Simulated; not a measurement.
# Cu2NiSnS4, a composed functional: a self-consistent calculation at fixed positions

Program: an electronic-structure code (development build), plane waves with its own PAW datasets. The cell is a known structure type with other elements put in, at an estimated volume. It was generated, and needn't be a real material.

## Input

Lengths are in Å, energies in eV and positions fractional. Keys for the starting density, mixing and convergence are left out.

```yaml
crystal:
  lattice:
    - [0.0, 5.36769645, 0.0]
    - [5.36769645, 0.0, 0.0]
    - [2.68384823, 2.68384823, -5.28249558]
  atoms:
    - { symbol: Cu, position: [0.75, 0.25, 0.5] }
    - { symbol: Cu, position: [0.25, 0.75, 0.5] }
    - { symbol: Ni, position: [0.0, 0.0, 0.0] }
    - { symbol: Sn, position: [0.5, 0.5, 0.0] }
    - { symbol: S, position: [0.62593, 0.62593, 0.25976] }
    - { symbol: S, position: [0.37407, 0.88569, 0.74024] }
    - { symbol: S, position: [0.11431, 0.11431, 0.25976] }
    - { symbol: S, position: [0.88569, 0.37407, 0.74024] }
kpoints:
  mp_grid: { grid: [4, 4, 4], shift: [0.0, 0.0, 0.5] }
magnetization:
  spin_polarized: false
scf:
  occupations: { method: fermi_dirac, width: 0.0776 }
  lower_state_search: "off"
hamiltonian:
  pseudopotentials: { kind: paw }
  xc:
    exchange: { pbe: { weight: 1.0, kappa: 1.057, mu: 0.1228 } }
    correlation: { pbe: { weight: 1.0, beta: 0.0358 } }
basis:
  ecutwfc: 420
```

## Result

- Free energy: -28501.1836 eV per cell, -3562.6480 eV per atom (its zero depends on the PAW datasets)
- Energy extrapolated to zero smearing: -28501.1112 eV per cell
- Valence electrons: 94
- k-points at the start of the run: 11
- Spin: not polarised

Electrons near each atom are the smooth valence density's integral over a sphere (radii in Å: Cu 1.40, Ni 1.38, Sn 1.40, S 1.32). The spheres may overlap, only waves up to 11 Å⁻¹ are summed, and the values aren't ionic charges.

| Atom | Electrons |
|---|---|
| Cu 1 | 18.82 |
| Cu 2 | 18.82 |
| Ni 3 | 17.69 |
| Sn 4 | 12.53 |
| S 5 | 5.45 |
| S 6 | 5.45 |
| S 7 | 5.45 |
| S 8 | 5.45 |

Long-wave Fourier components of the smooth valence density, as its integral over the cell times exp(-iG·r), in electrons:

| h k l | d, Å | Re | Im |
|---|---|---|---|
| 0 0 1 | 5.282 | -8.03 | 0.00 |
| 0 1 0 | 4.785 | 5.53 | 0.00 |
| 0 1 1 | 4.785 | 5.53 | 0.00 |
| 1 0 0 | 4.785 | 5.53 | 0.00 |
| 1 0 1 | 4.785 | 5.53 | 0.00 |
| 1 -1 0 | 3.796 | -7.33 | 0.00 |
| 1 1 1 | 3.796 | -7.33 | 0.00 |
| 1 1 0 | 3.082 | 51.5 | -10.9 |
| 1 1 2 | 3.082 | 51.5 | 10.9 |
| 1 -1 1 | 3.082 | 51.5 | -10.9 |
| 1 -1 -1 | 3.082 | 51.5 | 10.9 |
| 0 1 2 | 2.945 | 5.27 | 0.00 |
| 0 1 -1 | 2.945 | 5.27 | 0.00 |
| 1 0 2 | 2.945 | 5.27 | 0.00 |

This state isn't known to be the ground state.
